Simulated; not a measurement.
# Y2Rh6Ga2, PBE: a self-consistent calculation at fixed positions

Program: an electronic-structure code (development build), plane waves with its own PAW datasets. The cell is a slab in vacuum. It was generated, and needn't be a real material.

## Input

Lengths are in Å, energies in eV and positions fractional. Keys for the starting density, mixing and convergence are left out.

```yaml
crystal:
  lattice:
    - [4.324498, 0.0, 0.0]
    - [0.060181, 4.317315, 0.0]
    - [0.0, 0.0, 23.49387478]
  atoms:
    - { symbol: "Y", position: [0.003791, 0.017832, 0.36179643] }
    - { symbol: "Y", position: [0.989439, 0.987833, 0.54739438] }
    - { symbol: Rh, position: [0.514666, 0.011641, 0.45636635] }
    - { symbol: Rh, position: [0.501302, 0.009227, 0.63820357] }
    - { symbol: Rh, position: [0.480432, 0.491303, 0.36283139] }
    - { symbol: Rh, position: [0.510104, 0.524883, 0.54799503] }
    - { symbol: Rh, position: [0.007, 0.498634, 0.45436714] }
    - { symbol: Rh, position: [0.000456, 0.507667, 0.63742314] }
    - { symbol: Ga, position: [0.500067, 0.509798, 0.45411934] }
    - { symbol: Ga, position: [0.477916, 0.511578, 0.63797463] }
kpoints:
  mp_grid: { grid: [4, 4, 1], shift: [0.0, 0.0, 0.0] }
magnetization:
  spin_polarized: false
scf:
  occupations: { method: fermi_dirac }
  lower_state_search: "off"
hamiltonian:
  pseudopotentials: { kind: paw }
  xc: pbe
efield:
  axis: 3
  dipole_correction: true
basis:
  ecutwfc: 420
```

## Result

- Free energy: -53676.4190 eV per cell, -5367.6419 eV per atom (its zero depends on the PAW datasets)
- Energy extrapolated to zero smearing: -53676.2584 eV per cell
- Valence electrons: 150
- k-points at the start of the run: 10
- Spin: not polarised

Electrons near each atom are the smooth valence density's integral over a sphere (radii in Å: Y 1.40, Rh 1.40, Ga 1.40). The spheres may overlap, only waves up to 11 Å⁻¹ are summed, and the values aren't ionic charges.

| Atom | Electrons |
|---|---|
| Y 1 | 8.80 |
| Y 2 | 8.92 |
| Rh 3 | 16.61 |
| Rh 4 | 16.50 |
| Rh 5 | 16.33 |
| Rh 6 | 16.61 |
| Rh 7 | 16.61 |
| Rh 8 | 16.53 |
| Ga 9 | 14.36 |
| Ga 10 | 14.09 |

Long-wave Fourier components of the smooth valence density, as its integral over the cell times exp(-iG·r), in electrons:

| h k l | d, Å | Re | Im |
|---|---|---|---|
| 0 0 1 | 23.494 | -119 | 9.66 |
| 0 0 2 | 11.747 | 49.1 | -9.21 |
| 0 0 3 | 7.831 | 14.3 | -3.62 |
| 0 0 4 | 5.873 | -35.7 | 21.4 |
| 0 0 5 | 4.699 | 15.5 | -32.7 |
| 1 0 0 | 4.324 | -33.5 | -1.28 |
| 0 1 0 | 4.317 | -33.6 | 1.30 |
| 1 0 1 | 4.253 | 26.2 | -2.11 |
| 1 0 -1 | 4.253 | 27.3 | 2.53 |
| 0 1 1 | 4.246 | 24.3 | -3.33 |
| 0 1 -1 | 4.246 | 29.4 | 0.31 |
| 1 0 2 | 4.058 | -10.4 | 4.34 |
| 1 0 -2 | 4.058 | -12.0 | -0.06 |
| 0 1 2 | 4.052 | -7.18 | 3.44 |

This state isn't known to be the ground state.
